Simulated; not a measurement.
# B9La9Pt18, PBE: a self-consistent calculation at fixed positions

Program: an electronic-structure code (development build), plane waves with its own PAW datasets. The cell is a slab in vacuum. It was generated, and needn't be a real material.

## Input

Lengths are in Å, energies in eV and positions fractional. Keys for the starting density, mixing and convergence are left out.

```yaml
crystal:
  lattice:
    - [5.569992, 0.0, 0.0]
    - [0.007141, -7.916693, 0.0]
    - [0.0, 0.0, 30.95615001]
  atoms:
    - { symbol: B, position: [0.457744, 0.457238, 0.40500438] }
    - { symbol: B, position: [0.970941, 0.458406, 0.56392405] }
    - { symbol: B, position: [0.420611, 0.491586, 0.72102119] }
    - { symbol: B, position: [0.949076, 0.862514, 0.40351043] }
    - { symbol: B, position: [0.4203, 0.810804, 0.56732641] }
    - { symbol: B, position: [0.943819, 0.833241, 0.72232062] }
    - { symbol: B, position: [0.74109, 0.172839, 0.32813202] }
    - { symbol: B, position: [0.2035, 0.130706, 0.48701401] }
    - { symbol: B, position: [0.690736, 0.156302, 0.64417511] }
    - { symbol: La, position: [0.453879, 0.001047, 0.40604883] }
    - { symbol: La, position: [0.965711, 0.986432, 0.56213569] }
    - { symbol: La, position: [0.402949, 0.9724, 0.72541805] }
    - { symbol: La, position: [0.920418, 0.354504, 0.40557392] }
    - { symbol: La, position: [0.437308, 0.325545, 0.57584149] }
    - { symbol: La, position: [0.91641, 0.349926, 0.72299093] }
    - { symbol: La, position: [0.711407, 0.671967, 0.32555769] }
    - { symbol: La, position: [0.229352, 0.661721, 0.48510298] }
    - { symbol: La, position: [0.766873, 0.651406, 0.64491815] }
    - { symbol: Pt, position: [0.982426, 0.975833, 0.35341354] }
    - { symbol: Pt, position: [0.445448, 0.975109, 0.51425563] }
    - { symbol: Pt, position: [0.967762, 0.0195, 0.66535418] }
    - { symbol: Pt, position: [0.927912, 0.358349, 0.30436548] }
    - { symbol: Pt, position: [0.495693, 0.321377, 0.46691182] }
    - { symbol: Pt, position: [0.949202, 0.32994, 0.62127077] }
    - { symbol: Pt, position: [0.153216, 0.67981, 0.27458195] }
    - { symbol: Pt, position: [0.733724, 0.6843, 0.44287891] }
    - { symbol: Pt, position: [0.240221, 0.660385, 0.59315469] }
    - { symbol: Pt, position: [0.39813, 0.002046, 0.30343406] }
    - { symbol: Pt, position: [0.904247, 0.976349, 0.45875072] }
    - { symbol: Pt, position: [0.441224, 0.007301, 0.61831792] }
    - { symbol: Pt, position: [0.453147, 0.333631, 0.35655916] }
    - { symbol: Pt, position: [0.922998, 0.312634, 0.5100638] }
    - { symbol: Pt, position: [0.465375, 0.336174, 0.67062814] }
    - { symbol: Pt, position: [0.182617, 0.678873, 0.38185733] }
    - { symbol: Pt, position: [0.741363, 0.677674, 0.53967296] }
    - { symbol: Pt, position: [0.194861, 0.663104, 0.69613747] }
kpoints:
  mp_grid: { grid: [3, 3, 1], shift: [0.5, 0.0, 0.0] }
magnetization:
  spin_polarized: false
scf:
  occupations: { method: fermi_dirac, width: 0.0675 }
  lower_state_search: "off"
hamiltonian:
  pseudopotentials: { kind: paw }
  xc: pbe
efield:
  axis: 3
  dipole_correction: true
basis:
  ecutwfc: 420
```

## Result

- Free energy: -283082.9797 eV per cell, -7863.4161 eV per atom (its zero depends on the PAW datasets)
- Energy extrapolated to zero smearing: -283082.8383 eV per cell
- Valence electrons: 450
- k-points at the start of the run: 5
- Spin: not polarised

Electrons near each atom are the smooth valence density's integral over a sphere (radii in Å: B 1.15, La 1.40, Pt 1.40). The spheres may overlap, only waves up to 11 Å⁻¹ are summed, and the values aren't ionic charges.

| Atom | Electrons |
|---|---|
| B 1 | 3.31 |
| B 2 | 3.05 |
| B 3 | 2.91 |
| B 4 | 3.88 |
| B 5 | 3.73 |
| B 6 | 2.56 |
| B 7 | 2.96 |
| B 8 | 2.95 |
| B 9 | 3.49 |
| La 10 | 8.26 |
| La 11 | 8.31 |
| La 12 | 8.18 |
| La 13 | 8.27 |
| La 14 | 8.33 |
| La 15 | 8.20 |
| La 16 | 8.25 |
| La 17 | 8.26 |
| La 18 | 8.31 |
| Pt 19 | 17.35 |
| Pt 20 | 17.25 |
| Pt 21 | 17.14 |
| Pt 22 | 17.01 |
| Pt 23 | 17.01 |
| Pt 24 | 17.28 |
| Pt 25 | 16.71 |
| Pt 26 | 17.06 |
| Pt 27 | 17.38 |
| Pt 28 | 16.74 |
| Pt 29 | 17.28 |
| Pt 30 | 17.18 |
| Pt 31 | 17.30 |
| Pt 32 | 17.10 |
| Pt 33 | 17.27 |
| Pt 34 | 17.09 |
| Pt 35 | 17.04 |
| Pt 36 | 17.25 |

Long-wave Fourier components of the smooth valence density, as the integral over the cell of the density times exp(-iG·r), in electrons:

| h k l | d, Å | Re | Im |
|---|---|---|---|
| 0 0 1 | 30.956 | -301 | 3.81 |
| 0 0 2 | 15.478 | 25.1 | -3.70 |
| 0 0 3 | 10.319 | 94.9 | 2.52 |
| 0 1 0 | 7.917 | 2.68 | 8.32 |
| 0 0 4 | 7.739 | -23.9 | -0.19 |
| 0 1 1 | 7.670 | 5.93 | -4.43 |
| 0 1 -1 | 7.670 | -16.5 | -3.22 |
| 0 1 2 | 7.048 | -0.23 | 4.34 |
| 0 1 -2 | 7.048 | 14.7 | -1.34 |
| 0 1 3 | 6.281 | -3.59 | -12.3 |
| 0 1 -3 | 6.281 | -0.81 | -8.45 |
| 0 0 5 | 6.191 | -57.5 | -7.61 |
| 1 0 0 | 5.570 | 17.9 | -13.0 |
| 0 1 4 | 5.534 | 0.86 | 9.84 |

This state isn't known to be the ground state.
